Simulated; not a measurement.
# Li6Br2Ge2Au2, PBE: a self-consistent calculation at fixed positions

Program: an electronic-structure code (development build), plane waves with its own PAW datasets. The cell is a stack of two films. It was generated, and needn't be a real material.

## Input

Lengths are in Å, energies in eV and positions fractional. Keys for the starting density, mixing and convergence are left out.

```yaml
crystal:
  lattice:
    - [4.014376, 0.001069, 0.059549]
    - [0.001069, 4.12037, -0.083034]
    - [0.185638, -0.25885, 13.143604]
  atoms:
    - { symbol: Li, position: [0.482726, 0.561077, 0.090497] }
    - { symbol: Li, position: [0.997588, 0.022315, 0.279359] }
    - { symbol: Br, position: [0.033484, 0.078638, 0.110229] }
    - { symbol: Br, position: [0.484636, 0.52609, 0.279761] }
    - { symbol: Li, position: [0.904476, 0.538038, 0.631391] }
    - { symbol: Li, position: [0.489113, 0.970282, 0.904684] }
    - { symbol: Li, position: [0.385264, 0.501346, 0.488559] }
    - { symbol: Li, position: [0.008568, 0.047111, 0.768684] }
    - { symbol: Ge, position: [0.985335, 0.101244, 0.504996] }
    - { symbol: Ge, position: [0.449758, 0.518575, 0.756154] }
    - { symbol: Au, position: [0.424728, 0.047489, 0.639688] }
    - { symbol: Au, position: [0.929218, 0.595085, 0.897655] }
kpoints:
  mp_grid: { grid: [5, 5, 2], shift: [0.0, 0.5, 0.0] }
magnetization:
  spin_polarized: false
scf:
  occupations: { method: fermi_dirac }
  lower_state_search: "off"
hamiltonian:
  pseudopotentials: { kind: paw }
  xc: pbe
basis:
  ecutwfc: 420
```

## Result

- Free energy: -41689.9130 eV per cell, -3474.1594 eV per atom (its zero depends on the PAW datasets)
- Energy extrapolated to zero smearing: -41689.8669 eV per cell
- Valence electrons: 98
- k-points at the start of the run: 26
- Spin: not polarised

Electrons near each atom are the smooth valence density's integral over a sphere (radii in Å: Li 1.40, Br 1.40, Ge 1.40, Au 1.40). The spheres may overlap, only waves up to 11 Å⁻¹ are summed, and the values aren't ionic charges.

| Atom | Electrons |
|---|---|
| Li 1 | 2.53 |
| Li 2 | 2.70 |
| Br 3 | 6.13 |
| Br 4 | 6.11 |
| Li 5 | 3.04 |
| Li 6 | 2.86 |
| Li 7 | 2.77 |
| Li 8 | 3.13 |
| Ge 9 | 12.83 |
| Ge 10 | 13.04 |
| Au 11 | 18.02 |
| Au 12 | 17.83 |

Long-wave Fourier components of the smooth valence density, as its integral over the cell times exp(-iG·r), in electrons:

| h k l | d, Å | Re | Im |
|---|---|---|---|
| 0 0 1 | 13.132 | -6.50 | 30.6 |
| 0 0 2 | 6.566 | -3.27 | -4.42 |
| 0 0 3 | 4.377 | -5.68 | 11.6 |
| 0 1 0 | 4.118 | -0.71 | -1.95 |
| 1 0 0 | 4.013 | 0.95 | -4.75 |
| 0 1 -1 | 3.975 | -17.1 | 19.4 |
| 0 1 1 | 3.885 | -23.2 | 9.86 |
| 1 0 1 | 3.869 | 10.3 | -1.73 |
| 1 0 -1 | 3.807 | 4.53 | 16.5 |
| 0 1 -2 | 3.553 | 24.5 | 18.5 |
| 1 0 2 | 3.469 | 12.5 | 21.4 |
| 0 1 2 | 3.428 | -0.68 | -26.2 |
| 1 0 -2 | 3.381 | 32.6 | -10.0 |
| 0 0 4 | 3.283 | -2.54 | 3.62 |

This state isn't known to be the ground state.
